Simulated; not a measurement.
# Li2SnZn, a composed functional: a self-consistent calculation at fixed positions

Program: an electronic-structure code (development build), plane waves with its own PAW datasets. The cell is strained, with displaced atoms. It was generated, and needn't be a real material.

## Input

Lengths are in Å, energies in eV and positions fractional. Keys for the starting density, mixing and convergence are left out.

```yaml
crystal:
  lattice:
    - [-0.037755, 3.270312, 3.195169]
    - [3.098859, 0.039805, 3.117609]
    - [3.184097, 3.27799, -0.045433]
  atoms:
    - { symbol: Li, position: [0.256451, 0.238718, 0.263966] }
    - { symbol: Li, position: [0.693807, 0.795139, 0.753481] }
    - { symbol: Sn, position: [0.014845, 0.956218, 0.957507] }
    - { symbol: Zn, position: [0.503259, 0.472283, 0.505748] }
kpoints:
  mp_grid: { grid: [5, 5, 5], shift: [0.0, 0.5, 0.5] }
magnetization:
  spin_polarized: false
scf:
  occupations: { method: cold, width: 0.0309 }
  lower_state_search: "off"
hamiltonian:
  pseudopotentials: { kind: paw }
  xc: { exchange: b88, correlation: lyp }
basis:
  ecutwfc: 420
```

## Result

- Free energy: -9779.7262 eV per cell, -2444.9315 eV per atom (its zero depends on the PAW datasets)
- Energy extrapolated to zero smearing: -9779.7261 eV per cell
- Valence electrons: 32
- k-points at the start of the run: 63
- Spin: not polarised

Electrons near each atom are the smooth valence density's integral over a sphere (radii in Å: Li 1.40, Sn 1.40, Zn 1.40). The spheres may overlap, only waves up to 11 Å⁻¹ are summed, and the values aren't ionic charges.

| Atom | Electrons |
|---|---|
| Li 1 | 2.91 |
| Li 2 | 2.96 |
| Sn 3 | 12.39 |
| Zn 4 | 11.14 |

Long-wave Fourier components of the smooth valence density, as its integral over the cell times exp(-iG·r), in electrons:

| h k l | d, Å | Re | Im |
|---|---|---|---|
| 0 0 1 | 3.746 | -0.21 | 2.90 |
| 1 0 0 | 3.734 | -0.62 | -0.84 |
| 1 1 1 | 3.673 | -0.43 | 3.05 |
| 0 1 0 | 3.613 | 0.72 | 0.87 |
| 1 0 1 | 3.254 | 13.7 | 0.62 |
| 1 1 0 | 3.177 | 13.2 | 2.71 |
| 0 1 1 | 3.158 | 12.2 | 6.26 |
| 2 1 1 | 2.285 | 15.8 | 3.27 |
| 1 0 -1 | 2.285 | 15.8 | -1.37 |
| 1 1 2 | 2.284 | 14.8 | 4.40 |
| 0 1 -1 | 2.261 | 16.0 | 1.35 |
| 1 -1 0 | 2.249 | 15.3 | -2.75 |
| 1 2 1 | 2.198 | 14.0 | 5.51 |
| 1 0 2 | 1.962 | -0.90 | 2.77 |

This state isn't known to be the ground state.
